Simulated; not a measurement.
# Pb8Mg15Al, a composed functional: a self-consistent calculation at fixed positions

Program: an electronic-structure code (development build), plane waves with its own PAW datasets. The cell is a crystal's, with a point defect. It was generated, and needn't be a real material.

## Input

Lengths are in Å, energies in eV and positions fractional. Keys for the starting density, mixing and convergence are left out.

```yaml
crystal:
  lattice:
    - [0.21506, 6.429469, 6.652937]
    - [7.136701, -0.080143, 6.94814]
    - [6.997994, 6.585965, 0.058564]
  atoms:
    - { symbol: Pb, position: [0.991449, 0.012434, 0.991284] }
    - { symbol: Pb, position: [0.993866, 0.988539, 0.472462] }
    - { symbol: Pb, position: [0.048978, 0.522288, 0.969876] }
    - { symbol: Pb, position: [0.986797, 0.523625, 0.459814] }
    - { symbol: Pb, position: [0.511801, 0.991675, 0.974825] }
    - { symbol: Pb, position: [0.550685, 0.95326, 0.482484] }
    - { symbol: Pb, position: [0.529854, 0.502977, 0.988599] }
    - { symbol: Pb, position: [0.50324, 0.451616, 0.532934] }
    - { symbol: Mg, position: [0.127121, 0.179313, 0.10991] }
    - { symbol: Al, position: [0.128339, 0.12948, 0.645428] }
    - { symbol: Mg, position: [0.110628, 0.623723, 0.13288] }
    - { symbol: Mg, position: [0.167155, 0.578841, 0.609725] }
    - { symbol: Mg, position: [0.613593, 0.07867, 0.158097] }
    - { symbol: Mg, position: [0.632739, 0.083994, 0.62951] }
    - { symbol: Mg, position: [0.619311, 0.631701, 0.144098] }
    - { symbol: Mg, position: [0.620217, 0.633551, 0.615733] }
    - { symbol: Mg, position: [0.329922, 0.448129, 0.349827] }
    - { symbol: Mg, position: [0.357324, 0.389182, 0.904284] }
    - { symbol: Mg, position: [0.362506, 0.855094, 0.412773] }
    - { symbol: Mg, position: [0.389462, 0.891839, 0.843324] }
    - { symbol: Mg, position: [0.857688, 0.373451, 0.369873] }
    - { symbol: Mg, position: [0.864173, 0.309152, 0.928334] }
    - { symbol: Mg, position: [0.86, 0.871284, 0.346568] }
    - { symbol: Mg, position: [0.925993, 0.888716, 0.843945] }
kpoints:
  mp_grid: { grid: [3, 3, 3], shift: [0.5, 0.5, 0.0] }
magnetization:
  spin_polarized: false
scf:
  occupations: { method: cold, width: 0.1897 }
  lower_state_search: "off"
hamiltonian:
  pseudopotentials: { kind: paw }
  xc: { exchange: { pbe: 0.88, slater: 0.12 }, correlation: pbe }
basis:
  ecutwfc: 420
```

## Result

- Free energy: -124187.5529 eV per cell, -5174.4814 eV per atom (its zero depends on the PAW datasets)
- Energy extrapolated to zero smearing: -124187.5550 eV per cell
- Valence electrons: 265
- k-points at the start of the run: 14
- Spin: not polarised

Electrons near each atom are the smooth valence density's integral over a sphere (radii in Å: Pb 1.40, Mg 1.40, Al 1.40). The spheres may overlap, only waves up to 11 Å⁻¹ are summed, and the values aren't ionic charges.

| Atom | Electrons |
|---|---|
| Pb 1 | 12.42 |
| Pb 2 | 12.23 |
| Pb 3 | 12.40 |
| Pb 4 | 12.36 |
| Pb 5 | 12.25 |
| Pb 6 | 12.47 |
| Pb 7 | 12.27 |
| Pb 8 | 12.32 |
| Mg 9 | 8.90 |
| Al 10 | 1.80 |
| Mg 11 | 9.10 |
| Mg 12 | 8.99 |
| Mg 13 | 8.99 |
| Mg 14 | 8.99 |
| Mg 15 | 8.82 |
| Mg 16 | 9.02 |
| Mg 17 | 8.99 |
| Mg 18 | 9.15 |
| Mg 19 | 8.87 |
| Mg 20 | 8.90 |
| Mg 21 | 8.89 |
| Mg 22 | 9.10 |
| Mg 23 | 9.24 |
| Mg 24 | 8.90 |

Long-wave Fourier components of the smooth valence density, as the integral over the cell of the density times exp(-iG·r), in electrons:

| h k l | d, Å | Re | Im |
|---|---|---|---|
| 0 1 0 | 7.991 | -4.63 | 11.5 |
| 1 1 1 | 7.858 | -1.40 | 0.83 |
| 0 0 1 | 7.789 | 4.10 | -7.37 |
| 1 0 0 | 7.543 | -4.06 | 6.33 |
| 0 1 1 | 6.952 | 2.62 | -10.6 |
| 1 1 0 | 6.761 | -0.11 | 15.8 |
| 1 0 1 | 6.544 | 10.3 | -19.5 |
| 1 2 1 | 4.978 | -5.86 | 7.06 |
| 1 1 2 | 4.796 | 8.19 | -2.40 |
| 0 1 -1 | 4.789 | 4.27 | -18.6 |
| 1 -1 0 | 4.735 | -5.86 | 23.1 |
| 1 0 -1 | 4.726 | 4.62 | 2.75 |
| 2 1 1 | 4.620 | -2.96 | 20.9 |
| 1 2 2 | 4.219 | 16.8 | -15.1 |

This state isn't known to be the ground state.
